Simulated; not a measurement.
# As2Li2Pt6, LDA with spin-orbit coupling: a self-consistent calculation at fixed positions

Program: an electronic-structure code (development build), plane waves with its own PAW datasets. The cell is a known structure type with other elements put in, at an estimated volume. It was generated, and needn't be a real material.

## Input

Lengths are in Å, energies in eV and positions fractional. Keys for the starting density, mixing and convergence are left out.

```yaml
crystal:
  lattice:
    - [2.709392, 4.692804, 0.0]
    - [-2.709392, 4.692804, 0.0]
    - [0.0, -3.128536, 5.338392]
  atoms:
    - { symbol: As, position: [0.3386, 0.3386, 0.0158] }
    - { symbol: As, position: [0.6614, 0.6614, 0.9842] }
    - { symbol: Li, position: [0.139, 0.139, 0.417] }
    - { symbol: Li, position: [0.861, 0.861, 0.583] }
    - { symbol: Pt, position: [0.2987, 0.5477, 0.7821] }
    - { symbol: Pt, position: [0.9357, 0.2987, 0.7821] }
    - { symbol: Pt, position: [0.5477, 0.9357, 0.7821] }
    - { symbol: Pt, position: [0.7013, 0.4523, 0.2179] }
    - { symbol: Pt, position: [0.0643, 0.7013, 0.2179] }
    - { symbol: Pt, position: [0.4523, 0.0643, 0.2179] }
kpoints:
  mp_grid: { grid: [4, 4, 4], shift: [0.0, 0.0, 0.0] }
magnetization:
  noncollinear: true
  spin_orbit: true
scf:
  occupations: { method: fermi_dirac }
hamiltonian:
  pseudopotentials: { kind: paw_fr }
  xc: lda
basis:
  ecutwfc: 420
```

## Result

- Free energy: -83603.9195 eV per cell, -8360.3919 eV per atom (its zero depends on the PAW datasets)
- Energy extrapolated to zero smearing: -83603.8752 eV per cell
- Valence electrons: 144
- k-points at the start of the run: 14
- Spin: spinor wavefunctions, with every site's spin moment under 0.01 μB

Electrons near each atom are the smooth valence density's integral over a sphere (radii in Å: As 1.40, Li 1.40, Pt 1.40). The spheres may overlap, only waves up to 11 Å⁻¹ are summed, and the values aren't ionic charges.

| Atom | Electrons |
|---|---|
| As 1 | 18.35 |
| As 2 | 18.35 |
| Li 3 | 3.90 |
| Li 4 | 3.90 |
| Pt 5 | 17.81 |
| Pt 6 | 17.81 |
| Pt 7 | 17.81 |
| Pt 8 | 17.81 |
| Pt 9 | 17.81 |
| Pt 10 | 17.81 |

Long-wave Fourier components of the smooth valence density, as its integral over the cell times exp(-iG·r), in electrons:

| h k l | d, Å | Re | Im |
|---|---|---|---|
| 0 0 1 | 5.338 | 39.6 | 0.00 |
| 0 1 0 | 4.503 | -19.5 | 0.00 |
| 1 0 0 | 4.503 | -19.5 | 0.00 |
| 1 1 -1 | 4.503 | -19.5 | 0.00 |
| 0 1 -1 | 4.049 | -19.9 | 0.00 |
| 1 0 -1 | 4.049 | -19.9 | 0.00 |
| 1 1 0 | 4.049 | -19.9 | 0.00 |
| 1 1 -2 | 3.046 | -11.7 | 0.00 |
| 0 1 1 | 3.046 | -11.7 | 0.00 |
| 1 0 1 | 3.046 | -11.7 | 0.00 |
| 1 2 -1 | 2.709 | -5.25 | 0.00 |
| 1 -1 0 | 2.709 | -5.25 | 0.00 |
| 2 1 -1 | 2.709 | -5.25 | 0.00 |
| 0 0 2 | 2.669 | -32.9 | 0.00 |

This state isn't known to be the ground state.
